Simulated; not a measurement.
# Cu2Zr4Sb6, a composed functional: a self-consistent calculation at fixed positions

Program: an electronic-structure code (development build), plane waves with its own PAW datasets. The cell is a crystal's, with a point defect. It was generated, and needn't be a real material.

## Input

Lengths are in Å, energies in eV and positions fractional. Keys for the starting density, mixing and convergence are left out.

```yaml
crystal:
  lattice:
    - [7.82628, -0.091578, -0.114321]
    - [-0.045789, 4.030963, 0.017974]
    - [3.786977, -0.006118, 8.412457]
  atoms:
    - { symbol: Cu, position: [0.996868, 0.008673, 0.00107] }
    - { symbol: Cu, position: [0.498544, 0.01493, 0.002036] }
    - { symbol: Zr, position: [0.138184, 0.495817, 0.728879] }
    - { symbol: Zr, position: [0.626708, 0.500084, 0.739212] }
    - { symbol: Sb, position: [0.121765, 0.991659, 0.265684] }
    - { symbol: Zr, position: [0.616055, 0.991753, 0.258189] }
    - { symbol: Zr, position: [0.253019, 0.495546, 0.999789] }
    - { symbol: Sb, position: [0.747462, 0.495746, 0.000635] }
    - { symbol: Sb, position: [0.308865, 0.514479, 0.381878] }
    - { symbol: Sb, position: [0.80957, 0.492016, 0.380437] }
    - { symbol: Sb, position: [0.441875, 0.00182, 0.623266] }
    - { symbol: Sb, position: [0.939404, 0.001765, 0.618706] }
kpoints:
  mp_grid: { grid: [3, 5, 2], shift: [0.5, 0.5, 0.0] }
magnetization:
  spin_polarized: false
scf:
  occupations: { method: fermi_dirac }
  lower_state_search: "off"
hamiltonian:
  pseudopotentials: { kind: paw }
  xc: { exchange: r2scan, correlation: pbe }
basis:
  ecutwfc: 500
```

## Result

- Free energy: -69033.5863 eV per cell, -5752.7989 eV per atom (its zero depends on the PAW datasets)
- Energy extrapolated to zero smearing: -69033.4514 eV per cell
- Valence electrons: 176
- k-points at the start of the run: 16
- Spin: not polarised

Electrons near each atom are the smooth valence density's integral over a sphere (radii in Å: Cu 1.40, Zr 1.40, Sb 1.40). The spheres may overlap, only waves up to 11 Å⁻¹ are summed, and the values aren't ionic charges.

| Atom | Electrons |
|---|---|
| Cu 1 | 18.47 |
| Cu 2 | 18.55 |
| Zr 3 | 10.01 |
| Zr 4 | 10.03 |
| Sb 5 | 13.16 |
| Zr 6 | 9.98 |
| Zr 7 | 9.96 |
| Sb 8 | 13.24 |
| Sb 9 | 13.23 |
| Sb 10 | 13.19 |
| Sb 11 | 13.24 |
| Sb 12 | 13.20 |

Long-wave Fourier components of the smooth valence density, as its integral over the cell times exp(-iG·r), in electrons:

| h k l | d, Å | Re | Im |
|---|---|---|---|
| 0 0 1 | 8.467 | 16.7 | -3.11 |
| 1 0 0 | 7.182 | 0.91 | 0.59 |
| 1 0 1 | 7.023 | -3.29 | 1.46 |
| 1 0 -1 | 4.642 | 0.36 | 6.76 |
| 1 0 2 | 4.515 | -0.60 | 6.43 |
| 0 0 2 | 4.233 | 20.2 | -0.89 |
| 0 1 0 | 4.030 | 16.7 | -1.96 |
| 2 0 1 | 3.911 | 10.9 | 1.22 |
| 0 1 1 | 3.651 | 15.7 | -6.84 |
| 0 1 -1 | 3.627 | 12.7 | 0.74 |
| 2 0 0 | 3.591 | 13.9 | -2.81 |
| 1 -1 0 | 3.552 | 1.29 | -4.89 |
| 1 -1 1 | 3.521 | -1.62 | -4.64 |
| 2 0 2 | 3.512 | 13.7 | 3.21 |

This state isn't known to be the ground state.
